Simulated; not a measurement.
# Au4Pb2P4, PBE: a self-consistent calculation at fixed positions

Program: an electronic-structure code (development build), plane waves with its own PAW datasets. The cell is strained, with displaced atoms. It was generated, and needn't be a real material.

## Input

Lengths are in Å, energies in eV and positions fractional. Keys for the starting density, mixing and convergence are left out.

```yaml
crystal:
  lattice:
    - [3.272433, 0.011976, 0.000353]
    - [1.615176, -5.672045, 0.02827]
    - [-0.001225, 0.055431, -11.270759]
  atoms:
    - { symbol: Au, position: [0.215634, 0.548143, 0.74323] }
    - { symbol: Au, position: [0.816009, 0.451936, 0.249254] }
    - { symbol: Au, position: [0.035324, 0.970222, 0.996024] }
    - { symbol: Au, position: [0.926469, 0.005525, 0.503087] }
    - { symbol: Pb, position: [0.423934, 0.062741, 0.752515] }
    - { symbol: Pb, position: [0.50613, 0.96263, 0.252049] }
    - { symbol: P, position: [0.172207, 0.624321, 0.962923] }
    - { symbol: P, position: [0.74301, 0.404304, 0.469803] }
    - { symbol: P, position: [0.829582, 0.415002, 0.048952] }
    - { symbol: P, position: [0.193316, 0.593069, 0.549447] }
kpoints:
  mp_grid: { grid: [6, 3, 2], shift: [0.0, 0.5, 0.0] }
magnetization:
  spin_polarized: false
scf:
  occupations: { method: cold, width: 0.1229 }
  lower_state_search: "off"
hamiltonian:
  pseudopotentials: { kind: paw }
  xc: pbe
basis:
  ecutwfc: 420
```

## Result

- Free energy: -79432.4360 eV per cell, -7943.2436 eV per atom (its zero depends on the PAW datasets)
- Energy extrapolated to zero smearing: -79432.4322 eV per cell
- Valence electrons: 124
- k-points at the start of the run: 20
- Spin: not polarised

Electrons near each atom are the smooth valence density's integral over a sphere (radii in Å: Au 1.40, Pb 1.40, P 1.39). The spheres may overlap, only waves up to 11 Å⁻¹ are summed, and the values aren't ionic charges.

| Atom | Electrons |
|---|---|
| Au 1 | 18.03 |
| Au 2 | 17.95 |
| Au 3 | 18.17 |
| Au 4 | 17.95 |
| Pb 5 | 11.98 |
| Pb 6 | 11.95 |
| P 7 | 5.61 |
| P 8 | 5.08 |
| P 9 | 4.93 |
| P 10 | 5.28 |

Long-wave Fourier components of the smooth valence density, as its integral over the cell times exp(-iG·r), in electrons:

| h k l | d, Å | Re | Im |
|---|---|---|---|
| 0 0 1 | 11.270 | -0.69 | 0.99 |
| 0 1 0 | 5.678 | 10.8 | 1.45 |
| 0 0 2 | 5.635 | -10.0 | -1.97 |
| 0 1 -1 | 5.091 | 5.39 | 3.82 |
| 0 1 1 | 5.051 | -4.19 | 4.15 |
| 0 1 -2 | 4.019 | 29.9 | 1.06 |
| 0 1 2 | 3.980 | 29.8 | 6.93 |
| 0 0 3 | 3.757 | 1.29 | 2.25 |
| 1 0 0 | 3.151 | 18.0 | -1.18 |
| 0 1 -3 | 3.147 | -0.63 | 2.28 |
| 1 1 0 | 3.138 | 9.71 | 2.75 |
| 0 1 3 | 3.119 | -2.08 | 6.02 |
| 1 0 1 | 3.036 | 29.7 | -8.34 |
| 1 0 -1 | 3.032 | -25.7 | -6.81 |

This state isn't known to be the ground state.
